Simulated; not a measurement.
# Cd3Zr, PBE: a self-consistent calculation at fixed positions

Program: an electronic-structure code (development build), plane waves with its own PAW datasets. The cell matches entry 2106135 of the Crystallography Open Database, at 1.023 times its volume per atom.

## Input

Lengths are in Å, energies in eV and positions fractional. Keys for the starting density, mixing and convergence are left out.

```yaml
crystal:
  lattice:
    - [4.448667, 0.0, 0.0]
    - [0.0, 4.448667, 0.0]
    - [0.0, 0.0, 4.339745]
  atoms:
    - { symbol: Cd, position: [0.0, 0.5, 0.5] }
    - { symbol: Cd, position: [0.5, 0.0, 0.5] }
    - { symbol: Cd, position: [0.5, 0.5, 0.0] }
    - { symbol: Zr, position: [0.0, 0.0, 0.0] }
kpoints:
  mp_grid: { grid: [4, 4, 4], shift: [0.0, 0.0, 0.0] }
magnetization:
  spin_polarized: false
scf:
  occupations: { method: tetrahedron }
  lower_state_search: "off"
hamiltonian:
  pseudopotentials: { kind: paw }
  xc: pbe
basis:
  ecutwfc: 420
```

## Result

- Free energy: -28947.5483 eV per cell, -7236.8871 eV per atom (its zero depends on the PAW datasets)
- Valence electrons: 72
- k-points at the start of the run: 18
- Spin: not polarised

Electrons near each atom are the smooth valence density's integral over a sphere (radii in Å: Cd 1.40, Zr 1.40). The spheres may overlap, only waves up to 11 Å⁻¹ are summed, and the values aren't ionic charges.

| Atom | Electrons |
|---|---|
| Cd 1 | 18.82 |
| Cd 2 | 18.82 |
| Cd 3 | 18.81 |
| Zr 4 | 9.90 |

Long-wave Fourier components of the smooth valence density, as its integral over the cell times exp(-iG·r), in electrons:

| h k l | d, Å | Re | Im |
|---|---|---|---|
| 0 1 0 | 4.449 | -8.01 | 0.00 |
| 1 0 0 | 4.449 | -8.01 | 0.00 |
| 0 0 1 | 4.340 | -8.02 | 0.00 |
| 1 1 0 | 3.146 | -7.75 | 0.00 |
| 1 -1 0 | 3.146 | -7.75 | 0.00 |
| 0 1 1 | 3.107 | -7.74 | 0.00 |
| 0 1 -1 | 3.107 | -7.74 | 0.00 |
| 1 0 1 | 3.107 | -7.74 | 0.00 |
| 1 0 -1 | 3.107 | -7.74 | 0.00 |
| 1 1 1 | 2.547 | 40.2 | 0.00 |
| 1 1 -1 | 2.547 | 40.2 | 0.00 |
| 1 -1 1 | 2.547 | 40.2 | 0.00 |
| 1 -1 -1 | 2.547 | 40.2 | 0.00 |
| 0 2 0 | 2.224 | 35.1 | 0.00 |

This state isn't known to be the ground state.
